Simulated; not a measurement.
# Pr2Fe2O2Ga2, a composed functional: a self-consistent calculation at fixed positions

Program: an electronic-structure code (development build), plane waves with its own PAW datasets. The cell is a known structure type with other elements put in, then strained and with its atoms displaced. It was generated, and needn't be a real material.

## Input

Lengths are in Å, energies in eV and positions fractional. Keys for the starting density, mixing and convergence are left out.

```yaml
crystal:
  lattice:
    - [3.99167, -0.037382, -0.020096]
    - [-0.037382, 3.864569, 0.039375]
    - [-0.043344, 0.084926, 8.34332]
  atoms:
    - { symbol: Pr, position: [0.227283, 0.238093, 0.138074] }
    - { symbol: Pr, position: [0.735433, 0.778252, 0.881901] }
    - { symbol: Fe, position: [0.766484, 0.259453, 0.491491] }
    - { symbol: Fe, position: [0.249309, 0.757478, 0.515234] }
    - { symbol: O, position: [0.76415, 0.244778, 0.007484] }
    - { symbol: O, position: [0.260027, 0.712814, 0.992097] }
    - { symbol: Ga, position: [0.239334, 0.204853, 0.638495] }
    - { symbol: Ga, position: [0.782778, 0.778774, 0.344053] }
kpoints:
  mp_grid: { grid: [5, 5, 2], shift: [0.0, 0.0, 0.0] }
magnetization:
  spin_polarized: false
scf:
  occupations: { method: fermi_dirac }
  lower_state_search: standard
hamiltonian:
  pseudopotentials: { kind: paw }
  xc: { exchange: r2scan, correlation: pbesol }
basis:
  ecutwfc: 500
```

## Result

- Free energy: -31630.0392 eV per cell, -3953.7549 eV per atom (its zero depends on the PAW datasets)
- Energy extrapolated to zero smearing: -31629.6792 eV per cell
- Valence electrons: 96
- k-points at the start of the run: 26
- Spin: not polarised

Electrons near each atom are the smooth valence density's integral over a sphere (radii in Å: Pr 1.40, Fe 1.40, O 0.95, Ga 1.40). The spheres may overlap, only waves up to 11 Å⁻¹ are summed, and the values aren't ionic charges.

| Atom | Electrons |
|---|---|
| Pr 1 | 10.58 |
| Pr 2 | 10.70 |
| Fe 3 | 15.89 |
| Fe 4 | 16.02 |
| O 5 | 5.87 |
| O 6 | 5.85 |
| Ga 7 | 12.81 |
| Ga 8 | 12.51 |

Long-wave Fourier components of the smooth valence density, as its integral over the cell times exp(-iG·r), in electrons:

| h k l | d, Å | Re | Im |
|---|---|---|---|
| 0 0 1 | 8.342 | -17.9 | -1.15 |
| 0 0 2 | 4.171 | 30.3 | -1.68 |
| 1 0 0 | 3.991 | 4.82 | -0.21 |
| 0 1 0 | 3.864 | 5.50 | 0.07 |
| 1 0 -1 | 3.614 | -10.8 | 4.19 |
| 1 0 1 | 3.586 | 5.53 | -0.84 |
| 0 1 1 | 3.533 | 0.81 | 2.28 |
| 0 1 -1 | 3.479 | -5.67 | 0.08 |
| 1 0 -2 | 2.898 | 30.2 | -0.35 |
| 1 0 2 | 2.869 | -29.2 | -0.52 |
| 0 1 2 | 2.863 | -26.3 | -1.57 |
| 0 1 -2 | 2.806 | 21.8 | -0.12 |
| 1 -1 0 | 2.802 | -3.24 | 1.28 |
| 0 0 3 | 2.781 | -3.84 | 5.47 |

This state isn't known to be the ground state.
